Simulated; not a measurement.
# Pt4Ge4F2, r2SCAN: a self-consistent calculation at fixed positions

Program: an electronic-structure code (development build), plane waves with its own PAW datasets. The cell is a known structure type with other elements put in, at an estimated volume. It was generated, and needn't be a real material.

## Input

Lengths are in Å, energies in eV and positions fractional. Keys for the starting density, mixing and convergence are left out.

```yaml
crystal:
  lattice:
    - [3.907312, 0.0, 0.0]
    - [0.0, 3.907312, 0.0]
    - [0.0, 0.0, 9.166257]
  atoms:
    - { symbol: Pt, position: [0.0, 0.0, 0.0] }
    - { symbol: Pt, position: [0.5, 0.5, 0.0] }
    - { symbol: Ge, position: [0.0, 0.0, 0.5] }
    - { symbol: Ge, position: [0.5, 0.5, 0.5] }
    - { symbol: Pt, position: [0.0, 0.5, 0.376] }
    - { symbol: Pt, position: [0.5, 0.0, 0.624] }
    - { symbol: Ge, position: [0.0, 0.5, 0.131] }
    - { symbol: Ge, position: [0.5, 0.0, 0.869] }
    - { symbol: F, position: [0.0, 0.5, 0.744] }
    - { symbol: F, position: [0.5, 0.0, 0.256] }
kpoints:
  mp_grid: { grid: [5, 5, 2], shift: [0.0, 0.0, 0.5] }
magnetization:
  spin_polarized: false
scf:
  occupations: { method: cold, width: 0.0777 }
  lower_state_search: "off"
hamiltonian:
  pseudopotentials: { kind: paw }
  xc: r2scan
basis:
  ecutwfc: 500
```

## Result

- Free energy: -68972.6771 eV per cell, -6897.2677 eV per atom (its zero depends on the PAW datasets)
- Energy extrapolated to zero smearing: -68972.6743 eV per cell
- Valence electrons: 142
- k-points at the start of the run: 6
- Spin: not polarised

Electrons near each atom are the smooth valence density's integral over a sphere (radii in Å: Pt 1.40, Ge 1.40, F 0.96). The spheres may overlap, only waves up to 11 Å⁻¹ are summed, and the values aren't ionic charges.

| Atom | Electrons |
|---|---|
| Pt 1 | 17.58 |
| Pt 2 | 17.58 |
| Ge 3 | 14.10 |
| Ge 4 | 14.10 |
| Pt 5 | 17.79 |
| Pt 6 | 17.79 |
| Ge 7 | 14.18 |
| Ge 8 | 14.18 |
| F 9 | 6.65 |
| F 10 | 6.65 |

Long-wave Fourier components of the smooth valence density, as its integral over the cell times exp(-iG·r), in electrons:

| h k l | d, Å | Re | Im |
|---|---|---|---|
| 0 0 1 | 9.166 | 0.73 | 0.00 |
| 0 0 2 | 4.583 | 37.5 | 0.00 |
| 0 1 1 | 3.594 | 0.00 | 21.1 |
| 0 1 -1 | 3.594 | 0.00 | -21.1 |
| 1 0 1 | 3.594 | 0.00 | -21.1 |
| 1 0 -1 | 3.594 | 0.00 | 21.1 |
| 0 0 3 | 3.055 | 3.77 | 0.00 |
| 0 1 2 | 2.973 | 0.00 | -1.61 |
| 0 1 -2 | 2.973 | 0.00 | 1.61 |
| 1 0 2 | 2.973 | 0.00 | 1.61 |
| 1 0 -2 | 2.973 | 0.00 | -1.61 |
| 1 1 0 | 2.763 | -10.7 | 0.00 |
| 1 -1 0 | 2.763 | -10.7 | 0.00 |
| 1 1 1 | 2.645 | 3.12 | 0.00 |

This state isn't known to be the ground state.
